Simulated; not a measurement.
# Ge8O15, PBE: a self-consistent calculation at fixed positions

Program: an electronic-structure code (development build), plane waves with its own PAW datasets. The cell is a crystal's, with a point defect. It was generated, and needn't be a real material.

## Input

Lengths are in Å, energies in eV and positions fractional. Keys for the starting density, mixing and convergence are left out.

```yaml
crystal:
  lattice:
    - [4.45476586, 4.45476586, 0.0]
    - [-4.45476586, 4.45476586, 0.0]
    - [0.0, 0.0, 5.88029094]
  atoms:
    - { symbol: Ge, position: [0.0, 0.002371547, 0.003024932], spin: 0.3333 }
    - { symbol: Ge, position: [0.0, 0.002371547, 0.496975068], spin: 0.3333 }
    - { symbol: Ge, position: [0.5, 0.5, 0.0] }
    - { symbol: Ge, position: [0.5, 0.5, 0.5] }
    - { symbol: Ge, position: [0.5, 0.0, 0.25] }
    - { symbol: Ge, position: [0.5, 0.0, 0.75] }
    - { symbol: Ge, position: [0.0, 0.5, 0.25] }
    - { symbol: Ge, position: [0.0, 0.496312738, 0.75], spin: 0.3333 }
    - { symbol: O, position: [0.304, 0.0, 0.0] }
    - { symbol: O, position: [0.304, 0.0, 0.5] }
    - { symbol: O, position: [0.804, 0.5, 0.0] }
    - { symbol: O, position: [0.804, 0.5, 0.5] }
    - { symbol: O, position: [0.696, 0.0, 0.0] }
    - { symbol: O, position: [0.696, 0.0, 0.5] }
    - { symbol: O, position: [0.196, 0.5, 0.0] }
    - { symbol: O, position: [0.196, 0.5, 0.5] }
    - { symbol: O, position: [0.5, 0.696, 0.25] }
    - { symbol: O, position: [0.5, 0.696, 0.75] }
    - { symbol: O, position: [0.0, 0.196, 0.25] }
    - { symbol: O, position: [0.0, 0.196, 0.75] }
    - { symbol: O, position: [0.5, 0.304, 0.25] }
    - { symbol: O, position: [0.5, 0.304, 0.75] }
    - { symbol: O, position: [0.0, 0.804, 0.25] }
kpoints:
  mp_grid: { grid: [3, 3, 3], shift: [0.0, 0.0, 0.0] }
magnetization:
  spin_polarized: true
scf:
  occupations: { method: fermi_dirac }
hamiltonian:
  pseudopotentials: { kind: paw }
  xc: pbe
basis:
  ecutwfc: 420
total_charge: 1
```

## Result

- Free energy: -42878.3865 eV per cell, -1864.2777 eV per atom (its zero depends on the PAW datasets)
- Energy extrapolated to zero smearing: -42878.3491 eV per cell
- Valence electrons: 201
- k-points at the start of the run: 8
- Spin: collinear, with every site's spin moment under 0.01 μB

Electrons near each atom are the smooth valence density's integral over a sphere (radii in Å: Ge 1.40, O 0.95). The spheres may overlap, only waves up to 11 Å⁻¹ are summed, and the values aren't ionic charges.

| Atom | Electrons |
|---|---|
| Ge 1 | 13.80 |
| Ge 2 | 13.80 |
| Ge 3 | 14.07 |
| Ge 4 | 14.07 |
| Ge 5 | 14.06 |
| Ge 6 | 14.08 |
| Ge 7 | 14.07 |
| Ge 8 | 13.78 |
| O 9 | 5.76 |
| O 10 | 5.76 |
| O 11 | 5.75 |
| O 12 | 5.75 |
| O 13 | 5.76 |
| O 14 | 5.76 |
| O 15 | 5.75 |
| O 16 | 5.75 |
| O 17 | 5.77 |
| O 18 | 5.77 |
| O 19 | 5.79 |
| O 20 | 5.75 |
| O 21 | 5.76 |
| O 22 | 5.77 |
| O 23 | 5.75 |

Long-wave Fourier components of the smooth valence density, as its integral over the cell times exp(-iG·r), in electrons:

| h k l | d, Å | Re | Im |
|---|---|---|---|
| 0 1 0 | 6.300 | -1.88 | -6.01 |
| 1 0 0 | 6.300 | -5.74 | 0.00 |
| 0 0 1 | 5.880 | 0.00 | -6.10 |
| 1 1 0 | 4.455 | -1.73 | -5.63 |
| 1 -1 0 | 4.455 | -1.73 | 5.63 |
| 0 1 1 | 4.299 | 5.26 | -2.18 |
| 0 1 -1 | 4.299 | -5.26 | 2.18 |
| 1 0 1 | 4.299 | 0.00 | -5.73 |
| 1 0 -1 | 4.299 | 0.00 | 5.73 |
| 1 1 1 | 3.551 | 4.85 | -2.02 |
| 1 1 -1 | 3.551 | -4.85 | 2.02 |
| 1 -1 1 | 3.551 | -4.85 | -2.02 |
| 1 -1 -1 | 3.551 | 4.85 | 2.02 |
| 0 2 0 | 3.150 | 88.8 | -3.07 |

This state isn't known to be the ground state.
